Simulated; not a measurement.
# Tl4Se4, LDA: a self-consistent calculation at fixed positions

Program: an electronic-structure code (development build), plane waves with its own PAW datasets. The cell matches entry 1010454 of the Crystallography Open Database, at 1.041 times its volume per atom.

## Input

Lengths are in Å, energies in eV and positions fractional. Keys for the starting density, mixing and convergence are left out.

```yaml
crystal:
  lattice:
    - [-4.064043, 4.064043, 3.547169]
    - [4.064043, -4.064043, 3.547169]
    - [4.064043, 4.064043, -3.547169]
  atoms:
    - { symbol: Tl, position: [0.25, 0.25, 0.0] }
    - { symbol: Tl, position: [0.75, 0.75, 0.0] }
    - { symbol: Tl, position: [0.75, 0.25, 0.5] }
    - { symbol: Tl, position: [0.25, 0.75, 0.5] }
    - { symbol: Se, position: [0.679, 0.179, 0.858] }
    - { symbol: Se, position: [0.179, 0.321, 0.5] }
    - { symbol: Se, position: [0.321, 0.821, 0.142] }
    - { symbol: Se, position: [0.821, 0.679, 0.5] }
kpoints:
  mp_grid: { grid: [4, 4, 3], shift: [0.5, 0.5, 0.5] }
magnetization:
  spin_polarized: false
scf:
  occupations: { method: methfessel_paxton, width: 0.0959 }
  lower_state_search: "off"
hamiltonian:
  pseudopotentials: { kind: paw }
  xc: lda
basis:
  ecutwfc: 420
```

## Result

- Free energy: -66121.0061 eV per cell, -8265.1258 eV per atom (its zero depends on the PAW datasets)
- Energy extrapolated to zero smearing: -66121.0062 eV per cell
- Valence electrons: 116
- k-points at the start of the run: 16
- Spin: not polarised

Electrons near each atom are the smooth valence density's integral over a sphere (radii in Å: Tl 1.40, Se 1.40). The spheres may overlap, only waves up to 11 Å⁻¹ are summed, and the values aren't ionic charges.

| Atom | Electrons |
|---|---|
| Tl 1 | 11.15 |
| Tl 2 | 11.15 |
| Tl 3 | 11.29 |
| Tl 4 | 11.29 |
| Se 5 | 14.87 |
| Se 6 | 14.87 |
| Se 7 | 14.87 |
| Se 8 | 14.87 |

Long-wave Fourier components of the smooth valence density, as its integral over the cell times exp(-iG·r), in electrons:

| h k l | d, Å | Re | Im |
|---|---|---|---|
| 0 0 1 | 5.747 | -10.6 | 0.00 |
| 1 -1 0 | 5.747 | -10.6 | 0.00 |
| 1 -1 1 | 4.064 | 3.65 | 0.00 |
| 1 -1 -1 | 4.064 | 3.65 | 0.00 |
| 1 1 -1 | 3.547 | 16.0 | 0.00 |
| 0 1 1 | 3.235 | 32.0 | 0.00 |
| 0 1 -2 | 3.235 | -32.0 | 0.00 |
| 1 0 1 | 3.235 | -32.0 | 0.00 |
| 1 0 -2 | 3.235 | 32.0 | 0.00 |
| 1 -2 0 | 3.235 | -32.0 | 0.00 |
| 1 -2 1 | 3.235 | 32.0 | 0.00 |
| 2 -1 0 | 3.235 | 32.0 | 0.00 |
| 2 -1 -1 | 3.235 | -32.0 | 0.00 |
| 0 2 -1 | 3.019 | -8.17 | 0.00 |

This state isn't known to be the ground state.
